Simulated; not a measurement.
# PrCs, r2SCAN: a self-consistent calculation at fixed positions

Program: an electronic-structure code (development build), plane waves with its own PAW datasets. The cell is a known structure type with other elements put in, at an estimated volume. It was generated, and needn't be a real material.

## Input

Lengths are in Å, energies in eV and positions fractional. Keys for the starting density, mixing and convergence are left out.

```yaml
crystal:
  lattice:
    - [4.272064, 0.0, 0.0]
    - [0.0, 4.272064, 0.0]
    - [0.0, 0.0, 4.272064]
  atoms:
    - { symbol: Pr, position: [0.5, 0.5, 0.5] }
    - { symbol: Cs, position: [0.0, 0.0, 0.0] }
kpoints:
  mp_grid: { grid: [4, 4, 4], shift: [0.5, 0.5, 0.5] }
magnetization:
  spin_polarized: false
scf:
  occupations: { method: gaussian, width: 0.0418 }
  lower_state_search: standard
hamiltonian:
  pseudopotentials: { kind: paw }
  xc: r2scan
basis:
  ecutwfc: 500
```

## Result

- Free energy: -12630.7218 eV per cell, -6315.3609 eV per atom (its zero depends on the PAW datasets)
- Energy extrapolated to zero smearing: -12630.7086 eV per cell
- Valence electrons: 22
- k-points at the start of the run: 32 (the crystal's symmetry wasn't imposed)
- Spin: not polarised

Electrons near each atom are the smooth valence density's integral over a sphere (radii in Å: Pr 1.40, Cs 1.40). The spheres may overlap, only waves up to 11 Å⁻¹ are summed, and the values aren't ionic charges.

| Atom | Electrons |
|---|---|
| Pr 1 | 10.44 |
| Cs 2 | 6.73 |

Long-wave Fourier components of the smooth valence density, as its integral over the cell times exp(-iG·r), in electrons:

| h k l | d, Å | Re | Im |
|---|---|---|---|
| 0 0 1 | 4.272 | -3.27 | 0.00 |
| 0 1 0 | 4.272 | -3.25 | 0.00 |
| 1 0 0 | 4.272 | -3.28 | 0.00 |
| 0 1 1 | 3.021 | 8.53 | 0.00 |
| 0 1 -1 | 3.021 | 8.53 | 0.00 |
| 1 0 1 | 3.021 | 8.56 | 0.00 |
| 1 0 -1 | 3.021 | 8.56 | 0.00 |
| 1 1 0 | 3.021 | 8.53 | 0.00 |
| 1 -1 0 | 3.021 | 8.56 | 0.00 |
| 1 1 1 | 2.466 | -2.20 | 0.00 |
| 1 1 -1 | 2.466 | -2.20 | 0.00 |
| 1 -1 1 | 2.466 | -2.18 | 0.00 |
| 1 -1 -1 | 2.466 | -2.18 | 0.00 |
| 0 0 2 | 2.136 | 4.15 | 0.00 |

This state isn't known to be the ground state.
